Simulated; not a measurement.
# Si2O6Na4, a composed functional: a self-consistent calculation at fixed positions

Program: an electronic-structure code (development build), plane waves with its own PAW datasets. The cell matches entry 2310858 of the Crystallography Open Database, at 1.016 times its volume per atom.

## Input

Lengths are in Å, energies in eV and positions fractional. Keys for the starting density, mixing and convergence are left out.

```yaml
crystal:
  lattice:
    - [5.24256355, 3.02590916, 0.0]
    - [5.24256355, -3.02590916, 0.0]
    - [0.0, 0.0, -4.83542295]
  atoms:
    - { symbol: Si, position: [0.166, 0.834, 0.437] }
    - { symbol: Si, position: [0.834, 0.166, 0.937] }
    - { symbol: O, position: [0.416, 0.844, 0.5] }
    - { symbol: O, position: [0.584, 0.156, 0.0] }
    - { symbol: O, position: [0.156, 0.584, 0.5] }
    - { symbol: O, position: [0.844, 0.416, 0.0] }
    - { symbol: Na, position: [0.505, 0.827, 0.0] }
    - { symbol: Na, position: [0.495, 0.173, 0.5] }
    - { symbol: Na, position: [0.173, 0.495, 0.0] }
    - { symbol: Na, position: [0.827, 0.505, 0.5] }
    - { symbol: O, position: [0.077, 0.923, 0.105] }
    - { symbol: O, position: [0.923, 0.077, 0.605] }
kpoints:
  mp_grid: { grid: [4, 4, 4], shift: [0.0, 0.0, 0.5] }
magnetization:
  spin_polarized: false
scf:
  occupations: { method: fermi_dirac }
  lower_state_search: "off"
hamiltonian:
  pseudopotentials: { kind: paw }
  xc: { exchange: { slater: 0.65, pbe: 0.35 }, correlation: pbesol }
basis:
  ecutwfc: 420
```

## Result

- Free energy: -10440.9048 eV per cell, -870.0754 eV per atom (its zero depends on the PAW datasets)
- Energy extrapolated to zero smearing: -10440.9048 eV per cell
- Valence electrons: 80
- k-points at the start of the run: 14
- Spin: not polarised

Electrons near each atom are the smooth valence density's integral over a sphere (radii in Å: Si 1.40, O 0.95, Na 1.40). The spheres may overlap, only waves up to 11 Å⁻¹ are summed, and the values aren't ionic charges.

| Atom | Electrons |
|---|---|
| Si 1 | 7.35 |
| Si 2 | 7.35 |
| O 3 | 5.81 |
| O 4 | 5.81 |
| O 5 | 5.81 |
| O 6 | 5.81 |
| Na 7 | 8.45 |
| Na 8 | 8.45 |
| Na 9 | 8.45 |
| Na 10 | 8.45 |
| O 11 | 5.89 |
| O 12 | 5.89 |

Long-wave Fourier components of the smooth valence density, as its integral over the cell times exp(-iG·r), in electrons:

| h k l | d, Å | Re | Im |
|---|---|---|---|
| 1 1 0 | 5.243 | -1.04 | 0.00 |
| 0 1 0 | 5.241 | 0.36 | 0.00 |
| 1 0 0 | 5.241 | 0.36 | 0.00 |
| 0 1 1 | 3.554 | 3.74 | 0.14 |
| 0 1 -1 | 3.554 | -3.74 | 0.14 |
| 1 0 1 | 3.554 | -3.74 | -0.14 |
| 1 0 -1 | 3.554 | 3.74 | -0.14 |
| 1 2 0 | 3.027 | 26.4 | 0.00 |
| 2 1 0 | 3.027 | 26.4 | 0.00 |
| 1 -1 0 | 3.026 | -24.1 | 0.00 |
| 2 2 0 | 2.621 | -20.2 | 0.00 |
| 0 2 0 | 2.621 | 10.5 | 0.00 |
| 2 0 0 | 2.621 | 10.5 | 0.00 |
| 1 2 1 | 2.566 | 2.60 | -6.83 |

This state isn't known to be the ground state.
